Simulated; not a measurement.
# BaB2O5Cu, r2SCAN: a self-consistent calculation at fixed positions

Program: an electronic-structure code (development build), plane waves with its own PAW datasets. The cell is strained, with displaced atoms. It was generated, and needn't be a real material.

## Input

Lengths are in Å, energies in eV and positions fractional. Keys for the starting density, mixing and convergence are left out.

```yaml
crystal:
  lattice:
    - [3.222614, 4.64822, 0.149845]
    - [3.22949, -4.653085, 0.096212]
    - [0.27277, -0.023423, -3.913151]
  atoms:
    - { symbol: Ba, position: [0.001411, 0.001162, 0.004335] }
    - { symbol: B, position: [0.491932, 0.872347, 0.58597] }
    - { symbol: B, position: [0.143971, 0.525804, 0.384467] }
    - { symbol: O, position: [0.248587, 0.73398, 0.499797] }
    - { symbol: O, position: [0.521793, 0.070233, 0.744922] }
    - { symbol: O, position: [0.927429, 0.447212, 0.24898] }
    - { symbol: O, position: [0.690436, 0.771708, 0.571465] }
    - { symbol: O, position: [0.209865, 0.309509, 0.481814] }
    - { symbol: Cu, position: [0.570935, 0.378885, 0.480301] }
kpoints:
  mp_grid: { grid: [4, 4, 5], shift: [0.0, 0.5, 0.0] }
magnetization:
  spin_polarized: false
scf:
  occupations: { method: fermi_dirac, width: 0.0308 }
  lower_state_search: "off"
hamiltonian:
  pseudopotentials: { kind: paw }
  xc: r2scan
basis:
  ecutwfc: 500
```

## Result

- Free energy: -15757.8380 eV per cell, -1750.8709 eV per atom (its zero depends on the PAW datasets)
- Energy extrapolated to zero smearing: -15757.8269 eV per cell
- Valence electrons: 65
- k-points at the start of the run: 40
- Spin: not polarised

Electrons near each atom are the smooth valence density's integral over a sphere (radii in Å: Ba 1.40, B 1.15, O 0.95, Cu 1.40). The spheres may overlap, only waves up to 11 Å⁻¹ are summed, and the values aren't ionic charges.

| Atom | Electrons |
|---|---|
| Ba 1 | 7.39 |
| B 2 | 5.73 |
| B 3 | 6.37 |
| O 4 | 6.24 |
| O 5 | 5.99 |
| O 6 | 5.95 |
| O 7 | 5.83 |
| O 8 | 5.85 |
| Cu 9 | 18.62 |

Long-wave Fourier components of the smooth valence density, as the integral over the cell of the density times exp(-iG·r), in electrons:

| h k l | d, Å | Re | Im |
|---|---|---|---|
| 0 1 0 | 5.304 | -8.36 | -8.42 |
| 1 0 0 | 5.300 | -10.5 | 3.11 |
| 1 -1 0 | 4.650 | 2.41 | -8.99 |
| 0 0 1 | 3.921 | -28.4 | -0.67 |
| 1 1 0 | 3.227 | 4.60 | 3.93 |
| 0 1 1 | 3.203 | 12.5 | 16.5 |
| 1 0 1 | 3.181 | 17.3 | -9.75 |
| 1 0 -1 | 3.123 | 18.7 | 9.14 |
| 0 1 -1 | 3.105 | 19.4 | -6.93 |
| 1 -1 -1 | 3.015 | -1.47 | 6.19 |
| 1 -1 1 | 2.980 | -4.42 | 7.92 |
| 1 -2 0 | 2.796 | 10.1 | 12.7 |
| 2 -1 0 | 2.794 | 5.90 | 16.9 |
| 0 2 0 | 2.652 | -1.03 | 16.7 |

This state isn't known to be the ground state.
